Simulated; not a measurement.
# Bi4Pt2F8, a composed functional: a self-consistent calculation at fixed positions

Program: an electronic-structure code (development build), plane waves with its own PAW datasets. The cell is a known structure type with other elements put in, at an estimated volume, with no exact symmetry. It was generated, and needn't be a real material.

## Input

Lengths are in Å, energies in eV and positions fractional. Keys for the starting density, mixing and convergence are left out.

```yaml
crystal:
  lattice:
    - [-0.00187645, 0.01459605, 6.28838643]
    - [4.4876247, -4.3047711, 3.13217403]
    - [4.49673158, 4.31200154, -3.13491161]
  atoms:
    - { symbol: Bi, position: [0.310894, 0.858706, 0.476365] }
    - { symbol: Bi, position: [0.154029, 0.521394, 0.838338] }
    - { symbol: Bi, position: [0.683532, 0.107562, 0.519493] }
    - { symbol: Bi, position: [0.812079, 0.522891, 0.163911] }
    - { symbol: Pt, position: [0.134975, 0.9944, 0.964903] }
    - { symbol: Pt, position: [0.681461, 0.032362, 0.031141] }
    - { symbol: F, position: [0.271879, 0.065785, 0.330867] }
    - { symbol: F, position: [0.378333, 0.685979, 0.148844] }
    - { symbol: F, position: [0.043195, 0.896937, 0.718284] }
    - { symbol: F, position: [0.940157, 0.314039, 0.900415] }
    - { symbol: F, position: [0.754371, 0.682066, 0.893563] }
    - { symbol: F, position: [0.827755, 0.88904, 0.32025] }
    - { symbol: F, position: [0.571284, 0.322616, 0.123841] }
    - { symbol: F, position: [0.437233, 0.12088, 0.680455] }
kpoints:
  mp_grid: { grid: [4, 3, 3], shift: [0.0, 0.5, 0.0] }
magnetization:
  spin_polarized: false
scf:
  occupations: { method: gaussian, width: 0.09 }
  lower_state_search: "off"
hamiltonian:
  pseudopotentials: { kind: paw }
  xc: { exchange: { pbe: 0.39, slater: 0.61 }, correlation: lda }
basis:
  ecutwfc: 420
```

## Result

- Free energy: -80165.8063 eV per cell, -5726.1290 eV per atom (its zero depends on the PAW datasets)
- Energy extrapolated to zero smearing: -80165.7858 eV per cell
- Valence electrons: 152
- k-points at the start of the run: 19
- Spin: not polarised

Electrons near each atom are the smooth valence density's integral over a sphere (radii in Å: Bi 1.40, Pt 1.40, F 0.96). The spheres may overlap, only waves up to 11 Å⁻¹ are summed, and the values aren't ionic charges.

| Atom | Electrons |
|---|---|
| Bi 1 | 13.25 |
| Bi 2 | 12.62 |
| Bi 3 | 12.93 |
| Bi 4 | 12.67 |
| Pt 5 | 17.76 |
| Pt 6 | 17.08 |
| F 7 | 6.92 |
| F 8 | 6.70 |
| F 9 | 7.07 |
| F 10 | 6.72 |
| F 11 | 6.69 |
| F 12 | 6.79 |
| F 13 | 6.76 |
| F 14 | 6.72 |

Long-wave Fourier components of the smooth valence density, as its integral over the cell times exp(-iG·r), in electrons:

| h k l | d, Å | Re | Im |
|---|---|---|---|
| 0 0 1 | 6.229 | 28.2 | -1.22 |
| 0 1 0 | 6.219 | 34.4 | 3.83 |
| 1 0 -1 | 5.153 | 0.73 | -4.00 |
| 1 1 0 | 5.150 | 4.39 | 3.11 |
| 1 0 0 | 5.094 | 3.61 | 5.65 |
| 1 1 -1 | 5.071 | 10.6 | 0.29 |
| 0 1 1 | 4.492 | -10.1 | -1.56 |
| 0 1 -1 | 4.316 | -17.2 | -3.50 |
| 1 1 1 | 3.370 | -8.79 | -8.50 |
| 1 -1 -1 | 3.369 | 13.1 | 5.65 |
| 1 0 -2 | 3.365 | -23.5 | -17.2 |
| 1 2 0 | 3.360 | 23.8 | 14.7 |
| 1 0 1 | 3.316 | 24.0 | 22.6 |
| 1 -1 0 | 3.313 | -16.3 | -11.8 |

This state isn't known to be the ground state.
